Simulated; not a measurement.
# Pr2Fe4, PBE: a self-consistent calculation at fixed positions

Program: an electronic-structure code (development build), plane waves with its own PAW datasets. The cell matches entry 1523021 of the Crystallography Open Database, at 0.995 times its volume per atom.

## Input

Lengths are in Å, energies in eV and positions fractional. Keys for the starting density, mixing and convergence are left out.

```yaml
crystal:
  lattice:
    - [0.0, 3.84904, 3.84904]
    - [3.84904, 0.0, 3.84904]
    - [3.84904, 3.84904, 0.0]
  atoms:
    - { symbol: Pr, position: [0.0, 0.0, 0.0] }
    - { symbol: Pr, position: [0.25, 0.25, 0.25] }
    - { symbol: Fe, position: [0.625, 0.625, 0.625] }
    - { symbol: Fe, position: [0.125, 0.625, 0.625] }
    - { symbol: Fe, position: [0.625, 0.625, 0.125] }
    - { symbol: Fe, position: [0.625, 0.125, 0.625] }
kpoints:
  mp_grid: { grid: [4, 4, 4], shift: [0.0, 0.0, 0.0] }
magnetization:
  spin_polarized: false
scf:
  occupations: { method: fermi_dirac }
  lower_state_search: "off"
hamiltonian:
  pseudopotentials: { kind: paw }
  xc: pbe
basis:
  ecutwfc: 420
```

## Result

- Free energy: -31788.3192 eV per cell, -5298.0532 eV per atom (its zero depends on the PAW datasets)
- Energy extrapolated to zero smearing: -31787.8512 eV per cell
- Valence electrons: 90
- k-points at the start of the run: 8
- Spin: not polarised

Electrons near each atom are the smooth valence density's integral over a sphere (radii in Å: Pr 1.40, Fe 1.40). The spheres may overlap, only waves up to 11 Å⁻¹ are summed, and the values aren't ionic charges.

| Atom | Electrons |
|---|---|
| Pr 1 | 10.48 |
| Pr 2 | 10.48 |
| Fe 3 | 15.46 |
| Fe 4 | 15.46 |
| Fe 5 | 15.46 |
| Fe 6 | 15.46 |

Long-wave Fourier components of the smooth valence density, as its integral over the cell times exp(-iG·r), in electrons:

| h k l | d, Å | Re | Im |
|---|---|---|---|
| 0 0 1 | 4.444 | -10.7 | 10.7 |
| 0 1 0 | 4.444 | -10.7 | 10.7 |
| 1 0 0 | 4.444 | -10.7 | 10.7 |
| 1 1 1 | 4.444 | -10.7 | -10.7 |
| 0 1 -1 | 2.722 | 9.48 | 0.00 |
| 1 0 -1 | 2.722 | 9.48 | 0.00 |
| 1 1 2 | 2.722 | 9.48 | 0.00 |
| 1 2 1 | 2.722 | 9.48 | 0.00 |
| 1 -1 0 | 2.722 | 9.48 | 0.00 |
| 2 1 1 | 2.722 | 9.48 | 0.00 |
| 0 1 2 | 2.321 | 17.0 | 17.0 |
| 0 2 1 | 2.321 | 17.0 | 17.0 |
| 1 0 2 | 2.321 | 17.0 | 17.0 |
| 1 1 -1 | 2.321 | 17.0 | -17.0 |

This state isn't known to be the ground state.
